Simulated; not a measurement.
# Cr4Si2O8, LDA: a self-consistent calculation at fixed positions

Program: an electronic-structure code (development build), plane waves with its own PAW datasets. The cell matches entry 9006641 of the Crystallography Open Database, at 1.020 times its volume per atom.

## Input

Lengths are in Å, energies in eV and positions fractional. Keys for the starting density, mixing and convergence are left out.

```yaml
crystal:
  lattice:
    - [0.0, 5.61934997, 4.82400558]
    - [2.86908801, 0.0, 4.82400558]
    - [2.86908801, 5.61934997, 0.0]
  atoms:
    - { symbol: Cr, position: [0.48148, 0.48148, 0.76852] }
    - { symbol: Cr, position: [0.76852, 0.76852, 0.48148] }
    - { symbol: Cr, position: [0.51852, 0.51852, 0.23148] }
    - { symbol: Cr, position: [0.23148, 0.23148, 0.51852] }
    - { symbol: Si, position: [0.125, 0.125, 0.125] }
    - { symbol: Si, position: [0.875, 0.875, 0.875] }
    - { symbol: O, position: [0.3222, 0.1386, 0.7746] }
    - { symbol: O, position: [0.1386, 0.3222, 0.2646] }
    - { symbol: O, position: [0.2646, 0.7746, 0.1386] }
    - { symbol: O, position: [0.7746, 0.2646, 0.3222] }
    - { symbol: O, position: [0.6778, 0.8614, 0.2254] }
    - { symbol: O, position: [0.8614, 0.6778, 0.7354] }
    - { symbol: O, position: [0.7354, 0.2254, 0.8614] }
    - { symbol: O, position: [0.2254, 0.7354, 0.6778] }
kpoints:
  mp_grid: { grid: [4, 4, 4], shift: [0.0, 0.0, 0.0] }
magnetization:
  spin_polarized: false
scf:
  occupations: { method: gaussian, width: 0.0123 }
  lower_state_search: "off"
hamiltonian:
  pseudopotentials: { kind: paw }
  xc: lda
basis:
  ecutwfc: 420
```

## Result

- Free energy: -18951.3438 eV per cell, -1353.6674 eV per atom (its zero depends on the PAW datasets)
- Energy extrapolated to zero smearing: -18951.3428 eV per cell
- Valence electrons: 112
- k-points at the start of the run: 18
- Spin: not polarised

Electrons near each atom are the smooth valence density's integral over a sphere (radii in Å: Cr 1.40, Si 1.40, O 0.95). The spheres may overlap, only waves up to 11 Å⁻¹ are summed, and the values aren't ionic charges.

| Atom | Electrons |
|---|---|
| Cr 1 | 13.40 |
| Cr 2 | 13.40 |
| Cr 3 | 13.40 |
| Cr 4 | 13.40 |
| Si 5 | 6.95 |
| Si 6 | 6.95 |
| O 7 | 5.78 |
| O 8 | 5.78 |
| O 9 | 5.78 |
| O 10 | 5.78 |
| O 11 | 5.78 |
| O 12 | 5.78 |
| O 13 | 5.78 |
| O 14 | 5.78 |

Long-wave Fourier components of the smooth valence density, as its integral over the cell times exp(-iG·r), in electrons:

| h k l | d, Å | Re | Im |
|---|---|---|---|
| 0 0 1 | 4.516 | -14.3 | 0.00 |
| 0 1 0 | 4.516 | -14.3 | 0.00 |
| 1 0 0 | 4.516 | -14.3 | 0.00 |
| 1 1 1 | 4.516 | 14.3 | 0.00 |
| 2 1 1 | 3.660 | 0.85 | 0.00 |
| 0 1 -1 | 3.660 | -0.85 | 0.00 |
| 1 0 2 | 2.983 | 0.58 | 0.00 |
| 1 -1 1 | 2.983 | -0.58 | 0.00 |
| 2 0 1 | 2.983 | 0.58 | 0.00 |
| 2 1 2 | 2.983 | 0.58 | 0.00 |
| 2 0 2 | 2.810 | -25.7 | 0.00 |
| 1 1 -1 | 2.722 | 27.6 | 0.00 |
| 1 2 0 | 2.722 | -27.6 | 0.00 |
| 2 1 0 | 2.722 | -27.6 | 0.00 |

This state isn't known to be the ground state.
